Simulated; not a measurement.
# O4Pa4, PBE with spin-orbit coupling: a self-consistent calculation at fixed positions

Program: an electronic-structure code (development build), plane waves with its own PAW datasets. The cell is strained, with displaced atoms. It was generated, and needn't be a real material.

## Input

Lengths are in Å, energies in eV and positions fractional. Keys for the starting density, mixing and convergence are left out.

```yaml
crystal:
  lattice:
    - [-2.461883, 4.961668, 2.488323]
    - [2.425441, -2.466887, 4.912311]
    - [2.433538, 2.468326, -0.003329]
  atoms:
    - { symbol: O, position: [0.992962, 0.995193, 0.017001] }
    - { symbol: O, position: [0.992898, 0.494679, 0.526617] }
    - { symbol: O, position: [0.507505, 0.73702, 0.724225] }
    - { symbol: O, position: [0.50342, 0.238476, 0.238764] }
    - { symbol: Pa, position: [0.238461, 0.366492, 0.869009] }
    - { symbol: Pa, position: [0.244164, 0.865568, 0.362419] }
    - { symbol: Pa, position: [0.749663, 0.123025, 0.623739] }
    - { symbol: Pa, position: [0.757733, 0.619076, 0.120482] }
kpoints:
  mp_grid: { grid: [3, 3, 5], shift: [0.0, 0.0, 0.0] }
magnetization:
  noncollinear: true
  spin_orbit: true
scf:
  occupations: { method: fermi_dirac, width: 0.0125 }
hamiltonian:
  pseudopotentials: { kind: paw_fr }
  xc: pbe
basis:
  ecutwfc: 420
```

## Result

- Free energy: -57185.8453 eV per cell, -7148.2307 eV per atom (its zero depends on the PAW datasets)
- Energy extrapolated to zero smearing: -57185.8411 eV per cell
- Valence electrons: 76
- k-points at the start of the run: 23
- Spin: spinor wavefunctions, with every site's spin moment under 0.01 μB

Electrons near each atom are the smooth valence density's integral over a sphere (radii in Å: O 0.95, Pa 1.40). The spheres may overlap, only waves up to 11 Å⁻¹ are summed, and the values aren't ionic charges.

| Atom | Electrons |
|---|---|
| O 1 | 5.74 |
| O 2 | 5.76 |
| O 3 | 5.70 |
| O 4 | 5.71 |
| Pa 5 | 9.91 |
| Pa 6 | 9.91 |
| Pa 7 | 9.94 |
| Pa 8 | 9.95 |

Long-wave Fourier components of the smooth valence density, as the integral over the cell of the density times exp(-iG·r), in electrons:

| h k l | d, Å | Re | Im |
|---|---|---|---|
| 0 1 0 | 5.922 | -0.27 | -0.16 |
| 1 0 0 | 5.715 | 1.52 | 0.88 |
| 1 -1 0 | 4.510 | -0.53 | -0.18 |
| 1 1 0 | 3.804 | -0.34 | -0.06 |
| 1 0 1 | 3.326 | 0.45 | 0.14 |
| 0 0 1 | 3.307 | -0.11 | 0.15 |
| 1 -1 1 | 2.973 | -0.93 | -1.16 |
| 0 2 0 | 2.961 | -0.54 | -0.86 |
| 0 1 1 | 2.940 | 0.75 | -2.49 |
| 2 0 0 | 2.858 | -0.31 | -0.37 |
| 0 1 -1 | 2.838 | -0.32 | 1.04 |
| 1 1 1 | 2.833 | -0.13 | -0.78 |
| 1 -2 0 | 2.832 | -0.22 | -0.64 |
| 2 -1 0 | 2.763 | 0.30 | -0.11 |

A later search on this cell and these settings reached a state 1.3 meV per atom lower, so the state above isn't the ground state.
